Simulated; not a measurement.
# Sn2Ca6N4, r2SCAN with spin-orbit coupling: a self-consistent calculation at fixed positions

Program: an electronic-structure code (development build), plane waves with its own PAW datasets. The cell is a known structure type with other elements put in, then strained and with its atoms displaced. It was generated, and needn't be a real material.

## Input

Lengths are in Å, energies in eV and positions fractional. Keys for the starting density, mixing and convergence are left out.

```yaml
crystal:
  lattice:
    - [4.386079, 5.711287, -0.068963]
    - [4.635281, -5.90559, 0.033774]
    - [0.020718, 0.047163, -5.058661]
  atoms:
    - { symbol: Sn, position: [0.696932, 0.309419, 0.751892] }
    - { symbol: Sn, position: [0.308717, 0.698783, 0.257917] }
    - { symbol: Ca, position: [0.111537, 0.891383, 0.761358] }
    - { symbol: Ca, position: [0.890492, 0.127428, 0.254542] }
    - { symbol: Ca, position: [0.595509, 0.812811, 0.755688] }
    - { symbol: Ca, position: [0.407815, 0.182279, 0.254918] }
    - { symbol: Ca, position: [0.803709, 0.591028, 0.240117] }
    - { symbol: Ca, position: [0.187058, 0.408463, 0.75088] }
    - { symbol: "N", position: [0.149123, 0.144482, 0.995406] }
    - { symbol: "N", position: [0.848031, 0.854459, 0.489443] }
    - { symbol: "N", position: [0.843544, 0.849464, 0.002133] }
    - { symbol: "N", position: [0.151405, 0.143515, 0.485297] }
kpoints:
  mp_grid: { grid: [3, 3, 4], shift: [0.0, 0.0, 0.5] }
magnetization:
  noncollinear: true
  spin_orbit: true
scf:
  occupations: { method: fermi_dirac }
hamiltonian:
  pseudopotentials: { kind: paw_fr }
  xc: r2scan
basis:
  ecutwfc: 500
```

## Result

- Free energy: -24523.1906 eV per cell, -2043.5992 eV per atom (its zero depends on the PAW datasets)
- Energy extrapolated to zero smearing: -24522.9658 eV per cell
- Valence electrons: 108
- k-points at the start of the run: 18
- Spin: spinor wavefunctions, with every site's spin moment under 0.01 μB

Electrons near each atom are the smooth valence density's integral over a sphere (radii in Å: Sn 1.40, Ca 1.40, N 1.02). The spheres may overlap, only waves up to 11 Å⁻¹ are summed, and the values aren't ionic charges.

| Atom | Electrons |
|---|---|
| Sn 1 | 12.26 |
| Sn 2 | 12.24 |
| Ca 3 | 8.81 |
| Ca 4 | 8.78 |
| Ca 5 | 8.71 |
| Ca 6 | 8.71 |
| Ca 7 | 8.60 |
| Ca 8 | 8.54 |
| N 9 | 4.66 |
| N 10 | 4.61 |
| N 11 | 4.66 |
| N 12 | 4.66 |

Long-wave Fourier components of the smooth valence density, as its integral over the cell times exp(-iG·r), in electrons:

| h k l | d, Å | Re | Im |
|---|---|---|---|
| 0 1 0 | 7.273 | 8.38 | -0.32 |
| 1 0 0 | 6.976 | 7.64 | 0.54 |
| 1 -1 0 | 5.804 | 9.06 | -0.03 |
| 0 0 1 | 5.058 | 0.51 | -0.63 |
| 1 1 0 | 4.507 | 6.77 | -2.49 |
| 0 1 -1 | 4.162 | -4.69 | 1.08 |
| 0 1 1 | 4.144 | 4.43 | 0.06 |
| 1 0 1 | 4.130 | -4.46 | 1.28 |
| 1 0 -1 | 4.061 | 5.37 | 0.48 |
| 1 -1 1 | 3.848 | 0.21 | -0.72 |
| 1 -1 -1 | 3.779 | 0.88 | -1.10 |
| 0 2 0 | 3.637 | -21.3 | 0.25 |
| 1 -2 0 | 3.612 | 22.8 | -1.14 |
| 2 -1 0 | 3.501 | 21.5 | 0.63 |

A later search on this cell and these settings reached a state 28 meV per atom lower, so the state above isn't the ground state.
